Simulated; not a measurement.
# SbBa2O6Nd, a composed functional: a self-consistent calculation at fixed positions

Program: an electronic-structure code (development build), plane waves with its own PAW datasets. The cell is strained, with displaced atoms. It was generated, and needn't be a real material.

## Input

Lengths are in Å, energies in eV and positions fractional. Keys for the starting density, mixing and convergence are left out.

```yaml
crystal:
  lattice:
    - [-0.003367, 4.118858, 4.123079]
    - [4.147681, -0.011214, 4.130926]
    - [4.1565, 4.135524, -0.020033]
  atoms:
    - { symbol: Sb, position: [0.003842, 0.988458, 0.985878] }
    - { symbol: Ba, position: [0.278254, 0.257783, 0.283623] }
    - { symbol: Ba, position: [0.792077, 0.76205, 0.71528] }
    - { symbol: O, position: [0.791092, 0.230904, 0.202251] }
    - { symbol: O, position: [0.271017, 0.747104, 0.206415] }
    - { symbol: O, position: [0.256957, 0.773857, 0.713821] }
    - { symbol: O, position: [0.770239, 0.277488, 0.765829] }
    - { symbol: O, position: [0.260105, 0.258396, 0.728613] }
    - { symbol: O, position: [0.728427, 0.852257, 0.186527] }
    - { symbol: Nd, position: [0.526445, 0.514151, 0.48643] }
kpoints:
  mp_grid: { grid: [4, 4, 4], shift: [0.0, 0.5, 0.5] }
magnetization:
  spin_polarized: false
scf:
  occupations: { method: gaussian, width: 0.0157 }
  lower_state_search: standard
hamiltonian:
  pseudopotentials: { kind: paw }
  xc: { exchange: r2scan, correlation: pbe }
basis:
  ecutwfc: 500
```

## Result

- Free energy: -29190.3260 eV per cell, -2919.0326 eV per atom (its zero depends on the PAW datasets)
- Energy extrapolated to zero smearing: -29190.3254 eV per cell
- Valence electrons: 85
- k-points at the start of the run: 32
- Spin: not polarised

Electrons near each atom are the smooth valence density's integral over a sphere (radii in Å: Sb 1.40, Ba 1.40, O 0.95, Nd 1.40). The spheres may overlap, only waves up to 11 Å⁻¹ are summed, and the values aren't ionic charges.

| Atom | Electrons |
|---|---|
| Sb 1 | 14.47 |
| Ba 2 | 7.46 |
| Ba 3 | 7.39 |
| O 4 | 5.83 |
| O 5 | 5.78 |
| O 6 | 5.85 |
| O 7 | 5.87 |
| O 8 | 5.76 |
| O 9 | 5.98 |
| Nd 10 | 12.06 |

Long-wave Fourier components of the smooth valence density, as its integral over the cell times exp(-iG·r), in electrons:

| h k l | d, Å | Re | Im |
|---|---|---|---|
| 0 0 1 | 4.799 | 2.70 | 0.79 |
| 0 1 0 | 4.786 | 5.15 | 0.50 |
| 1 0 0 | 4.774 | 2.21 | 1.01 |
| 1 1 1 | 4.768 | 7.86 | 2.28 |
| 0 1 1 | 4.154 | 19.6 | -1.02 |
| 1 1 0 | 4.137 | 20.0 | 0.51 |
| 1 0 1 | 4.133 | 19.2 | 6.98 |
| 1 0 -1 | 2.936 | 12.6 | -0.21 |
| 0 1 -1 | 2.934 | 14.3 | 2.12 |
| 1 1 2 | 2.932 | 12.9 | -1.23 |
| 1 -1 0 | 2.928 | 11.4 | 2.44 |
| 1 2 1 | 2.927 | 12.2 | -1.15 |
| 2 1 1 | 2.914 | 11.7 | -2.52 |
| 0 1 2 | 2.507 | 5.95 | 0.85 |

This state isn't known to be the ground state.
